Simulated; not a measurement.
# N8Cl7Sr16, a composed functional: a self-consistent calculation at fixed positions

Program: an electronic-structure code (development build), plane waves with its own PAW datasets. The cell is a crystal's, with a point defect. It was generated, and needn't be a real material. It carries a charge of -2 e.

## Input

Lengths are in Å, energies in eV and positions fractional. Keys for the starting density, mixing and convergence are left out.

```yaml
crystal:
  lattice:
    - [3.948293, 2.352851, -7.347008]
    - [1.843893, 10.162197, -0.209891]
    - [9.702414, -3.480343, -0.078189]
  atoms:
    - { symbol: "N", position: [0.493649, 0.376243, 0.127768] }
    - { symbol: "N", position: [0.511162, 0.762283, 0.25723] }
    - { symbol: "N", position: [0.498349, 0.877632, 0.61329] }
    - { symbol: "N", position: [0.52487, 0.017138, 0.003573] }
    - { symbol: "N", position: [0.469993, 0.150214, 0.395585] }
    - { symbol: "N", position: [0.533096, 0.247656, 0.72542] }
    - { symbol: "N", position: [0.496153, 0.516212, 0.509137] }
    - { symbol: "N", position: [0.457578, 0.63661, 0.878002] }
    - { symbol: Cl, position: [0.99019, 0.992919, 0.993859] }
    - { symbol: Cl, position: [0.993562, 0.497369, 0.475133] }
    - { symbol: Cl, position: [0.979397, 0.740346, 0.238215] }
    - { symbol: Cl, position: [0.043866, 0.108063, 0.349585] }
    - { symbol: Cl, position: [0.999025, 0.244008, 0.740675] }
    - { symbol: Cl, position: [0.996643, 0.38544, 0.128785] }
    - { symbol: Cl, position: [0.02506, 0.871815, 0.604102] }
    - { symbol: Sr, position: [0.282365, 0.841657, 0.105808] }
    - { symbol: Sr, position: [0.309852, 0.231766, 0.232309] }
    - { symbol: Sr, position: [0.322323, 0.368146, 0.606495] }
    - { symbol: Sr, position: [0.314569, 0.602094, 0.358265] }
    - { symbol: Sr, position: [0.302697, 0.729101, 0.72928] }
    - { symbol: Sr, position: [0.325143, 0.972103, 0.474707] }
    - { symbol: Sr, position: [0.327217, 0.106492, 0.830064] }
    - { symbol: Sr, position: [0.274373, 0.502515, 0.980857] }
    - { symbol: Sr, position: [0.688335, 0.539434, 0.022515] }
    - { symbol: Sr, position: [0.699132, 0.878204, 0.145185] }
    - { symbol: Sr, position: [0.713374, 0.029245, 0.526207] }
    - { symbol: Sr, position: [0.686426, 0.261117, 0.258849] }
    - { symbol: Sr, position: [0.676747, 0.40403, 0.640614] }
    - { symbol: Sr, position: [0.695121, 0.627676, 0.385328] }
    - { symbol: Sr, position: [0.662602, 0.774554, 0.782564] }
    - { symbol: Sr, position: [0.661676, 0.142916, 0.900102] }
kpoints:
  mp_grid: { grid: [3, 2, 2], shift: [0.0, 0.0, 0.0] }
magnetization:
  spin_polarized: false
scf:
  occupations: { method: fermi_dirac, width: 0.0531 }
  lower_state_search: "off"
hamiltonian:
  pseudopotentials: { kind: paw }
  xc: { exchange: pbe, correlation: pbe }
total_charge: -2
basis:
  ecutwfc: 420
```

## Result

- Free energy: -67356.8318 eV per cell, -2172.8010 eV per atom (its zero depends on the PAW datasets)
- Energy extrapolated to zero smearing: -67356.8034 eV per cell
- Valence electrons: 251
- k-points at the start of the run: 8
- Spin: not polarised

Electrons near each atom are the smooth valence density's integral over a sphere (radii in Å: N 1.02, Cl 1.28, Sr 1.40). The spheres may overlap, only waves up to 11 Å⁻¹ are summed, and the values aren't ionic charges.

| Atom | Electrons |
|---|---|
| N 1 | 4.65 |
| N 2 | 4.72 |
| N 3 | 4.67 |
| N 4 | 4.71 |
| N 5 | 4.65 |
| N 6 | 4.73 |
| N 7 | 4.74 |
| N 8 | 4.73 |
| Cl 9 | 6.25 |
| Cl 10 | 6.25 |
| Cl 11 | 6.28 |
| Cl 12 | 6.26 |
| Cl 13 | 6.23 |
| Cl 14 | 6.26 |
| Cl 15 | 6.26 |
| Sr 16 | 8.15 |
| Sr 17 | 8.18 |
| Sr 18 | 8.20 |
| Sr 19 | 8.15 |
| Sr 20 | 8.21 |
| Sr 21 | 8.22 |
| Sr 22 | 8.13 |
| Sr 23 | 8.11 |
| Sr 24 | 8.10 |
| Sr 25 | 8.15 |
| Sr 26 | 8.18 |
| Sr 27 | 8.13 |
| Sr 28 | 8.19 |
| Sr 29 | 8.19 |
| Sr 30 | 8.12 |
| Sr 31 | 8.29 |

Long-wave Fourier components of the smooth valence density, as the integral over the cell of the density times exp(-iG·r), in electrons:

| h k l | d, Å | Re | Im |
|---|---|---|---|
| 0 0 1 | 9.134 | -5.66 | -6.67 |
| 0 1 0 | 9.072 | 2.30 | -0.35 |
| 0 1 -1 | 7.871 | -1.14 | -4.11 |
| 1 1 0 | 7.594 | 5.24 | -0.37 |
| 1 0 1 | 7.505 | 1.25 | -6.73 |
| 1 0 0 | 7.245 | -46.0 | -2.63 |
| 1 1 1 | 6.449 | 1.24 | 9.01 |
| 0 1 1 | 5.579 | 6.17 | 6.22 |
| 1 1 -1 | 5.375 | -0.78 | -4.82 |
| 1 -1 1 | 5.288 | -6.34 | 3.70 |
| 1 2 0 | 5.004 | 5.25 | 9.12 |
| 1 0 2 | 4.973 | 4.14 | -3.67 |
| 0 1 -2 | 4.762 | -1.78 | 0.84 |
| 1 0 -1 | 4.750 | -1.59 | 11.1 |

This state isn't known to be the ground state.
